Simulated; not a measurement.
# MgCNi3, PBE: a self-consistent calculation at fixed positions

Program: an electronic-structure code (development build), plane waves with its own PAW datasets. The cell is a slab in vacuum. It was generated, and needn't be a real material.

## Input

Lengths are in Å, energies in eV and positions fractional. Keys for the starting density, mixing and convergence are left out.

```yaml
crystal:
  lattice:
    - [3.867467, 0.0, 0.0]
    - [-0.215674, 5.127204, 0.0]
    - [0.0, 0.0, 11.047459]
  atoms:
    - { symbol: Mg, position: [0.006482, 0.120297, 0.060575] }
    - { symbol: C, position: [0.491969, 0.621022, 0.061645] }
    - { symbol: Ni, position: [0.509094, 0.860956, 0.184976] }
    - { symbol: Ni, position: [0.009298, 0.616315, 0.065185] }
    - { symbol: Ni, position: [0.51416, 0.355962, 0.184826] }
kpoints:
  mp_grid: { grid: [5, 4, 1], shift: [0.0, 0.5, 0.0] }
magnetization:
  spin_polarized: false
scf:
  occupations: { method: fermi_dirac }
  lower_state_search: "off"
hamiltonian:
  pseudopotentials: { kind: paw }
  xc: pbe
basis:
  ecutwfc: 420
```

## Result

- Free energy: -19689.8272 eV per cell, -3937.9654 eV per atom (its zero depends on the PAW datasets)
- Energy extrapolated to zero smearing: -19689.7585 eV per cell
- Valence electrons: 68
- k-points at the start of the run: 10
- Spin: not polarised

Electrons near each atom are the smooth valence density's integral over a sphere (radii in Å: Mg 1.40, C 1.06, Ni 1.38). The spheres may overlap, only waves up to 11 Å⁻¹ are summed, and the values aren't ionic charges.

| Atom | Electrons |
|---|---|
| Mg 1 | 8.95 |
| C 2 | 3.78 |
| Ni 3 | 17.68 |
| Ni 4 | 17.94 |
| Ni 5 | 17.57 |

Long-wave Fourier components of the smooth valence density, as its integral over the cell times exp(-iG·r), in electrons:

| h k l | d, Å | Re | Im |
|---|---|---|---|
| 0 0 1 | 11.047 | 42.6 | -44.3 |
| 0 0 2 | 5.524 | -2.47 | -44.5 |
| 0 1 0 | 5.127 | -7.98 | 7.01 |
| 0 1 1 | 4.651 | -4.71 | 9.27 |
| 0 1 -1 | 4.651 | -9.84 | 3.47 |
| 1 0 0 | 3.864 | -9.98 | 0.84 |
| 0 1 2 | 3.758 | -0.70 | 9.79 |
| 0 1 -2 | 3.758 | -9.83 | -0.65 |
| 0 0 3 | 3.683 | -18.8 | -13.8 |
| 1 0 1 | 3.647 | 7.67 | 18.8 |
| 1 0 -1 | 3.647 | 4.77 | -19.5 |
| 1 0 2 | 3.166 | 32.4 | 4.61 |
| 1 0 -2 | 3.166 | 31.1 | -9.09 |
| 1 -1 0 | 3.150 | -4.53 | -2.71 |

This state isn't known to be the ground state.
